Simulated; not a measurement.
# Ag3BO3, r2SCAN: a self-consistent calculation at fixed positions

Program: an electronic-structure code (development build), plane waves with its own PAW datasets. The cell is a known structure type with other elements put in, at an estimated volume, with no exact symmetry. It was generated, and needn't be a real material.

## Input

Lengths are in Å, energies in eV and positions fractional. Keys for the starting density, mixing and convergence are left out.

```yaml
crystal:
  lattice:
    - [4.8464805, 2.77517586, 1.11215462]
    - [-4.85680688, 2.79493996, 1.10740359]
    - [0.01195327, -5.56687689, 1.10158777]
  atoms:
    - { symbol: Ag, position: [0.491864, 0.504159, 0.993484] }
    - { symbol: Ag, position: [9.4e-05, 0.500992, 0.499994] }
    - { symbol: Ag, position: [0.517142, 0.010796, 0.5171] }
    - { symbol: B, position: [0.007005, 0.009077, 0.006961] }
    - { symbol: O, position: [0.863931, 0.13274, 4.2e-05] }
    - { symbol: O, position: [0.00239, 0.855788, 0.134027] }
    - { symbol: O, position: [0.128966, 0.995494, 0.858078] }
kpoints:
  mp_grid: { grid: [6, 6, 6], shift: [0.0, 0.0, 0.5] }
magnetization:
  spin_polarized: false
scf:
  occupations: { method: methfessel_paxton, width: 0.01 }
  lower_state_search: "off"
hamiltonian:
  pseudopotentials: { kind: paw }
  xc: r2scan
basis:
  ecutwfc: 500
```

## Result

- Free energy: -24672.6829 eV per cell, -3524.6690 eV per atom (its zero depends on the PAW datasets)
- Energy extrapolated to zero smearing: -24672.6829 eV per cell
- Valence electrons: 78
- k-points at the start of the run: 108
- Spin: not polarised

Electrons near each atom are the smooth valence density's integral over a sphere (radii in Å: Ag 1.40, B 1.15, O 0.95). The spheres may overlap, only waves up to 11 Å⁻¹ are summed, and the values aren't ionic charges.

| Atom | Electrons |
|---|---|
| Ag 1 | 18.07 |
| Ag 2 | 18.10 |
| Ag 3 | 18.12 |
| B 4 | 6.13 |
| O 5 | 5.99 |
| O 6 | 5.90 |
| O 7 | 5.96 |

Long-wave Fourier components of the smooth valence density, as its integral over the cell times exp(-iG·r), in electrons:

| h k l | d, Å | Re | Im |
|---|---|---|---|
| 1 -1 0 | 4.852 | -7.73 | -1.14 |
| 0 1 -1 | 4.838 | -7.72 | -2.45 |
| 1 0 -1 | 4.821 | -7.44 | 2.51 |
| 1 0 0 | 3.089 | -0.79 | 0.73 |
| 0 1 0 | 3.089 | -1.17 | -0.17 |
| 0 0 1 | 3.084 | -1.06 | 2.01 |
| 1 -2 1 | 2.802 | -13.9 | -2.15 |
| 2 -1 -1 | 2.792 | -13.7 | -0.92 |
| 1 1 -2 | 2.784 | -13.9 | -1.04 |
| 1 -1 1 | 2.606 | 37.5 | -0.03 |
| 1 1 -1 | 2.602 | 37.8 | -1.03 |
| 1 -1 -1 | 2.600 | 37.7 | 0.98 |
| 2 -2 0 | 2.426 | 27.2 | -7.47 |
| 0 2 -2 | 2.419 | 27.8 | -9.64 |

This state isn't known to be the ground state.
